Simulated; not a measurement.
# HgO2, revPBE: a self-consistent calculation at fixed positions

Program: an electronic-structure code (development build), plane waves with its own PAW datasets. The system is an isolated atom, molecule or cluster in a periodic box.

## Input

Lengths are in Å, energies in eV and positions fractional. Keys for the starting density, mixing and convergence are left out.

```yaml
crystal:
  lattice:
    - [15.239084, 0.0, 0.0]
    - [0.0, 15.239084, 0.0]
    - [0.0, 0.0, 15.239084]
  atoms:
    - { symbol: Hg, position: [0.5, 0.5, 0.5] }
    - { symbol: O, position: [0.5, 0.5, 0.622074059] }
    - { symbol: O, position: [0.5, 0.5, 0.377925941] }
  symmetry: { detect: false, time_reversal: true }
kpoints:
  mp_grid: { grid: [1, 1, 1], shift: [0.0, 0.0, 0.0] }
magnetization:
  spin_polarized: false
scf:
  occupations: { method: fermi_dirac }
  lower_state_search: "off"
hamiltonian:
  pseudopotentials: { kind: paw }
  xc: revpbe
basis:
  ecutwfc: 420
```

## Result

- Free energy: -14954.0792 eV per cell, -4984.6931 eV per atom (its zero depends on the PAW datasets)
- Energy extrapolated to zero smearing: -14953.9406 eV per cell
- Valence electrons: 32
- k-points at the start of the run: 1
- Spin: not polarised

Electrons near each atom are the smooth valence density's integral over a sphere (radii in Å: Hg 1.40, O 0.95). The spheres may overlap, only waves up to 11 Å⁻¹ are summed, and the values aren't ionic charges.

| Atom | Electrons |
|---|---|
| Hg 1 | 19.08 |
| O 2 | 5.43 |
| O 3 | 5.43 |

Long-wave Fourier components of the smooth valence density, as its integral over the cell times exp(-iG·r), in electrons:

| h k l | d, Å | Re | Im |
|---|---|---|---|
| 0 0 1 | 15.239 | -27.9 | 0.00 |
| 0 1 0 | 15.239 | -31.4 | 0.00 |
| 1 0 0 | 15.239 | -31.4 | 0.00 |
| 0 1 1 | 10.776 | 27.4 | 0.00 |
| 0 1 -1 | 10.776 | 27.4 | 0.00 |
| 1 0 1 | 10.776 | 27.4 | 0.00 |
| 1 0 -1 | 10.776 | 27.4 | 0.00 |
| 1 1 0 | 10.776 | 30.9 | 0.00 |
| 1 -1 0 | 10.776 | 30.9 | 0.00 |
| 1 1 1 | 8.798 | -27.0 | 0.00 |
| 1 1 -1 | 8.798 | -27.0 | 0.00 |
| 1 -1 1 | 8.798 | -27.0 | 0.00 |
| 1 -1 -1 | 8.798 | -27.0 | 0.00 |
| 0 0 2 | 7.620 | 18.4 | 0.00 |

This state isn't known to be the ground state.
